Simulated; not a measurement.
# Li3GdBi2, PBE: a self-consistent calculation at fixed positions

Program: an electronic-structure code (development build), plane waves with its own PAW datasets. The cell is a known structure type with other elements put in, then strained and with its atoms displaced. It was generated, and needn't be a real material.

## Input

Lengths are in Å, energies in eV and positions fractional. Keys for the starting density, mixing and convergence are left out.

```yaml
crystal:
  lattice:
    - [2.319882, 4.06794, -0.043563]
    - [-2.314794, 4.065002, 0.074804]
    - [-0.187824, 0.028621, 7.24023]
  atoms:
    - { symbol: Li, position: [0.332611, 0.40451, 0.625116] }
    - { symbol: Li, position: [0.744936, 0.65872, 0.334121] }
    - { symbol: Li, position: [0.936568, 0.066795, 0.503643] }
    - { symbol: Gd, position: [0.07315, 0.90408, 0.969161] }
    - { symbol: Bi, position: [0.340598, 0.264634, 0.228994] }
    - { symbol: Bi, position: [0.652145, 0.633207, 0.747653] }
kpoints:
  mp_grid: { grid: [5, 5, 3], shift: [0.0, 0.5, 0.5] }
magnetization:
  spin_polarized: false
scf:
  occupations: { method: fermi_dirac }
  lower_state_search: "off"
hamiltonian:
  pseudopotentials: { kind: paw }
  xc: pbe
basis:
  ecutwfc: 420
```

## Result

- Free energy: -34735.5069 eV per cell, -5789.2512 eV per atom (its zero depends on the PAW datasets)
- Energy extrapolated to zero smearing: -34735.0622 eV per cell
- Valence electrons: 57
- k-points at the start of the run: 38
- Spin: not polarised

Electrons near each atom are the smooth valence density's integral over a sphere (radii in Å: Li 1.40, Gd 1.40, Bi 1.40). The spheres may overlap, only waves up to 11 Å⁻¹ are summed, and the values aren't ionic charges.

| Atom | Electrons |
|---|---|
| Li 1 | 2.89 |
| Li 2 | 2.86 |
| Li 3 | 2.58 |
| Gd 4 | 15.86 |
| Bi 5 | 13.04 |
| Bi 6 | 13.08 |

Long-wave Fourier components of the smooth valence density, as its integral over the cell times exp(-iG·r), in electrons:

| h k l | d, Å | Re | Im |
|---|---|---|---|
| 0 0 1 | 7.233 | 11.4 | 2.83 |
| 1 1 0 | 4.066 | 2.52 | -1.03 |
| 1 0 0 | 4.026 | 0.84 | -4.90 |
| 0 1 0 | 4.021 | 1.73 | 4.43 |
| 0 0 2 | 3.616 | -6.53 | 1.45 |
| 0 1 1 | 3.589 | -5.73 | 2.40 |
| 1 0 -1 | 3.581 | 20.4 | -8.02 |
| 1 1 1 | 3.557 | 21.7 | 10.7 |
| 1 1 -1 | 3.533 | -2.45 | -7.15 |
| 1 0 1 | 3.458 | -2.49 | -5.78 |
| 0 1 -1 | 3.444 | 24.1 | 9.61 |
| 0 1 2 | 2.756 | 8.76 | 9.16 |
| 1 0 -2 | 2.747 | 20.3 | -9.34 |
| 1 1 2 | 2.713 | 21.1 | 8.27 |

This state isn't known to be the ground state.
